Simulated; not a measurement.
# CuAl7As8, r2SCAN: a self-consistent calculation at fixed positions

Program: an electronic-structure code (development build), plane waves with its own PAW datasets. The cell is a crystal's, with a point defect. It was generated, and needn't be a real material.

## Input

Lengths are in Å, energies in eV and positions fractional. Keys for the starting density, mixing and convergence are left out.

```yaml
crystal:
  lattice:
    - [0.0, 5.66715124, 5.66715124]
    - [5.66715124, 0.0, 5.66715124]
    - [5.66715124, 5.66715124, 0.0]
  atoms:
    - { symbol: Cu, position: [0.0, 0.0, 0.0], spin: 1.0 }
    - { symbol: Al, position: [0.0, 0.0, 0.5] }
    - { symbol: Al, position: [0.0, 0.5, 0.0] }
    - { symbol: Al, position: [0.0, 0.5, 0.5] }
    - { symbol: Al, position: [0.5, 0.0, 0.0] }
    - { symbol: Al, position: [0.5, 0.0, 0.5] }
    - { symbol: Al, position: [0.5, 0.5, 0.0] }
    - { symbol: Al, position: [0.5, 0.5, 0.5] }
    - { symbol: As, position: [0.129753092, 0.129753092, 0.129753092] }
    - { symbol: As, position: [0.129753092, 0.129753092, 0.610740724] }
    - { symbol: As, position: [0.129753092, 0.610740724, 0.129753092] }
    - { symbol: As, position: [0.125, 0.625, 0.625] }
    - { symbol: As, position: [0.610740724, 0.129753092, 0.129753092] }
    - { symbol: As, position: [0.625, 0.125, 0.625] }
    - { symbol: As, position: [0.625, 0.625, 0.125] }
    - { symbol: As, position: [0.625, 0.625, 0.625] }
kpoints:
  mp_grid: { grid: [3, 3, 3], shift: [0.0, 0.0, 0.0] }
magnetization:
  spin_polarized: true
scf:
  occupations: { method: fermi_dirac }
hamiltonian:
  pseudopotentials: { kind: paw }
  xc: r2scan
basis:
  ecutwfc: 500
total_charge: -1
```

## Result

- Free energy: -49331.2550 eV per cell, -3083.2034 eV per atom (its zero depends on the PAW datasets)
- Energy extrapolated to zero smearing: -49331.1785 eV per cell
- Valence electrons: 161
- k-points at the start of the run: 4
- Spin: collinear, with every site's spin moment under 0.01 μB

Electrons near each atom are the smooth valence density's integral over a sphere (radii in Å: Cu 1.40, Al 1.40, As 1.40). The spheres may overlap, only waves up to 11 Å⁻¹ are summed, and the values aren't ionic charges.

| Atom | Electrons |
|---|---|
| Cu 1 | 18.38 |
| Al 2 | 2.23 |
| Al 3 | 2.23 |
| Al 4 | 2.23 |
| Al 5 | 2.23 |
| Al 6 | 2.23 |
| Al 7 | 2.23 |
| Al 8 | 2.21 |
| As 9 | 14.35 |
| As 10 | 14.35 |
| As 11 | 14.35 |
| As 12 | 14.37 |
| As 13 | 14.35 |
| As 14 | 14.37 |
| As 15 | 14.37 |
| As 16 | 14.37 |

Long-wave Fourier components of the smooth valence density, as its integral over the cell times exp(-iG·r), in electrons:

| h k l | d, Å | Re | Im |
|---|---|---|---|
| 0 0 1 | 6.544 | 14.2 | -1.86 |
| 0 1 0 | 6.544 | 14.2 | -1.86 |
| 1 0 0 | 6.544 | 14.2 | -1.86 |
| 1 1 1 | 6.544 | 14.2 | 1.86 |
| 0 1 1 | 5.667 | 12.5 | 0.00 |
| 1 0 1 | 5.667 | 12.5 | 0.00 |
| 1 1 0 | 5.667 | 12.5 | 0.00 |
| 1 2 1 | 4.007 | 15.3 | 0.00 |
| 2 1 1 | 4.007 | 15.3 | 0.00 |
| 0 1 -1 | 4.007 | 15.3 | 0.00 |
| 1 0 -1 | 4.007 | 15.3 | 0.00 |
| 1 1 2 | 4.007 | 15.3 | 0.00 |
| 1 -1 0 | 4.007 | 15.3 | 0.00 |
| 0 1 2 | 3.417 | 14.3 | 0.67 |

This state isn't known to be the ground state.
